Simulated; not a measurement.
# S6Bi2Au2, PBE: a self-consistent calculation at fixed positions

Program: an electronic-structure code (development build), plane waves with its own PAW datasets. The cell is a known structure type with other elements put in, then strained and with its atoms displaced. It was generated, and needn't be a real material.

## Input

Lengths are in Å, energies in eV and positions fractional. Keys for the starting density, mixing and convergence are left out.

```yaml
crystal:
  lattice:
    - [6.653996, -0.008738, 0.019638]
    - [-3.334565, 5.74573, -0.025344]
    - [0.023749, -3.844644, 6.32616]
  atoms:
    - { symbol: S, position: [0.524988, 0.416516, 0.781645] }
    - { symbol: S, position: [0.303218, 0.841538, 0.76949] }
    - { symbol: S, position: [0.9531, 0.26927, 0.814897] }
    - { symbol: S, position: [0.485946, 0.549578, 0.216437] }
    - { symbol: S, position: [0.709554, 0.183406, 0.228532] }
    - { symbol: S, position: [0.049921, 0.752877, 0.162676] }
    - { symbol: Bi, position: [0.34613, 0.667701, 0.01425] }
    - { symbol: Bi, position: [0.661352, 0.307455, 0.995044] }
    - { symbol: Au, position: [0.124082, 0.246097, 0.433421] }
    - { symbol: Au, position: [0.906504, 0.758052, 0.655646] }
kpoints:
  mp_grid: { grid: [3, 4, 3], shift: [0.5, 0.5, 0.5] }
magnetization:
  spin_polarized: false
scf:
  occupations: { method: fermi_dirac }
  lower_state_search: "off"
hamiltonian:
  pseudopotentials: { kind: paw }
  xc: pbe
basis:
  ecutwfc: 420
```

## Result

- Free energy: -56496.6719 eV per cell, -5649.6672 eV per atom (its zero depends on the PAW datasets)
- Energy extrapolated to zero smearing: -56496.6114 eV per cell
- Valence electrons: 104
- k-points at the start of the run: 18
- Spin: not polarised

Electrons near each atom are the smooth valence density's integral over a sphere (radii in Å: S 1.32, Bi 1.40, Au 1.40). The spheres may overlap, only waves up to 11 Å⁻¹ are summed, and the values aren't ionic charges.

| Atom | Electrons |
|---|---|
| S 1 | 5.38 |
| S 2 | 5.36 |
| S 3 | 5.47 |
| S 4 | 5.42 |
| S 5 | 5.38 |
| S 6 | 5.41 |
| Bi 7 | 13.11 |
| Bi 8 | 13.29 |
| Au 9 | 17.52 |
| Au 10 | 17.58 |

Long-wave Fourier components of the smooth valence density, as its integral over the cell times exp(-iG·r), in electrons:

| h k l | d, Å | Re | Im |
|---|---|---|---|
| 0 0 1 | 6.316 | 8.03 | 6.69 |
| 1 0 0 | 5.506 | 9.02 | -1.80 |
| 0 1 -1 | 5.503 | 2.72 | 3.93 |
| 1 -1 0 | 5.502 | 4.60 | -2.24 |
| 1 -1 1 | 4.941 | -13.3 | -0.29 |
| 1 0 -1 | 4.911 | -20.1 | -1.21 |
| 0 1 0 | 4.898 | -12.6 | -1.90 |
| 0 1 -2 | 3.663 | -34.6 | -13.4 |
| 1 0 1 | 3.660 | -31.1 | 10.5 |
| 1 -1 -1 | 3.646 | -36.8 | -4.23 |
| 2 -1 0 | 3.327 | 33.8 | -6.03 |
| 1 -2 1 | 3.321 | 29.5 | -11.6 |
| 1 1 -1 | 3.314 | 36.1 | 6.99 |
| 1 -1 2 | 3.178 | -19.8 | 10.4 |

This state isn't known to be the ground state.
